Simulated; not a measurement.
# Au10, PBE: a self-consistent calculation at fixed positions

Program: an electronic-structure code (development build), plane waves with its own PAW datasets. The cell is a slab in vacuum. It was generated, and needn't be a real material.

## Input

Lengths are in Å, energies in eV and positions fractional. Keys for the starting density, mixing and convergence are left out.

```yaml
crystal:
  lattice:
    - [3.538658, 0.0, 0.0]
    - [-0.066793, 5.885678, 0.0]
    - [0.0, 0.0, 30.10936605]
  atoms:
    - { symbol: Au, position: [0.562425, 0.249298, 0.28230418] }
    - { symbol: Au, position: [0.056663, 0.2427, 0.38383293] }
    - { symbol: Au, position: [0.59687, 0.215604, 0.48128318] }
    - { symbol: Au, position: [0.181416, 0.205424, 0.57577757] }
    - { symbol: Au, position: [0.655885, 0.17706, 0.67730235] }
    - { symbol: Au, position: [0.069522, 0.705322, 0.31192627] }
    - { symbol: Au, position: [0.505983, 0.732436, 0.41964483] }
    - { symbol: Au, position: [0.14282, 0.694929, 0.50846198] }
    - { symbol: Au, position: [0.673212, 0.636346, 0.60775184] }
    - { symbol: Au, position: [0.192153, 0.671244, 0.71769582] }
kpoints:
  mp_grid: { grid: [5, 3, 1], shift: [0.5, 0.0, 0.0] }
magnetization:
  spin_polarized: false
scf:
  occupations: { method: fermi_dirac }
  lower_state_search: "off"
hamiltonian:
  pseudopotentials: { kind: paw }
  xc: pbe
efield:
  axis: 3
  dipole_correction: true
basis:
  ecutwfc: 420
```

## Result

- Free energy: -131480.6421 eV per cell, -13148.0642 eV per atom (its zero depends on the PAW datasets)
- Energy extrapolated to zero smearing: -131480.5579 eV per cell
- Valence electrons: 190
- k-points at the start of the run: 8
- Spin: not polarised

Electrons near each atom are the smooth valence density's integral over a sphere (radii in Å: Au 1.40). The spheres may overlap, only waves up to 11 Å⁻¹ are summed, and the values aren't ionic charges.

| Atom | Electrons |
|---|---|
| Au 1 | 17.48 |
| Au 2 | 17.45 |
| Au 3 | 17.46 |
| Au 4 | 17.46 |
| Au 5 | 17.46 |
| Au 6 | 17.47 |
| Au 7 | 17.47 |
| Au 8 | 17.47 |
| Au 9 | 17.46 |
| Au 10 | 17.48 |

Long-wave Fourier components of the smooth valence density, as its integral over the cell times exp(-iG·r), in electrons:

| h k l | d, Å | Re | Im |
|---|---|---|---|
| 0 0 1 | 30.109 | -123 | -2.98 |
| 0 0 2 | 15.055 | 4.54 | 1.61 |
| 0 0 3 | 10.037 | 35.2 | 1.43 |
| 0 0 4 | 7.527 | 6.31 | -0.58 |
| 0 0 5 | 6.022 | -30.0 | -3.75 |
| 0 1 0 | 5.886 | -14.5 | -5.01 |
| 0 1 1 | 5.776 | -1.18 | 1.75 |
| 0 1 -1 | 5.776 | 16.3 | 5.70 |
| 0 1 2 | 5.482 | -0.16 | 1.30 |
| 0 1 -2 | 5.482 | 6.56 | -1.89 |
| 0 1 3 | 5.077 | 11.0 | -6.55 |
| 0 1 -3 | 5.077 | -19.1 | -1.04 |
| 0 0 6 | 5.018 | -3.93 | 5.52 |
| 0 1 4 | 4.637 | -3.65 | 12.8 |

This state isn't known to be the ground state.
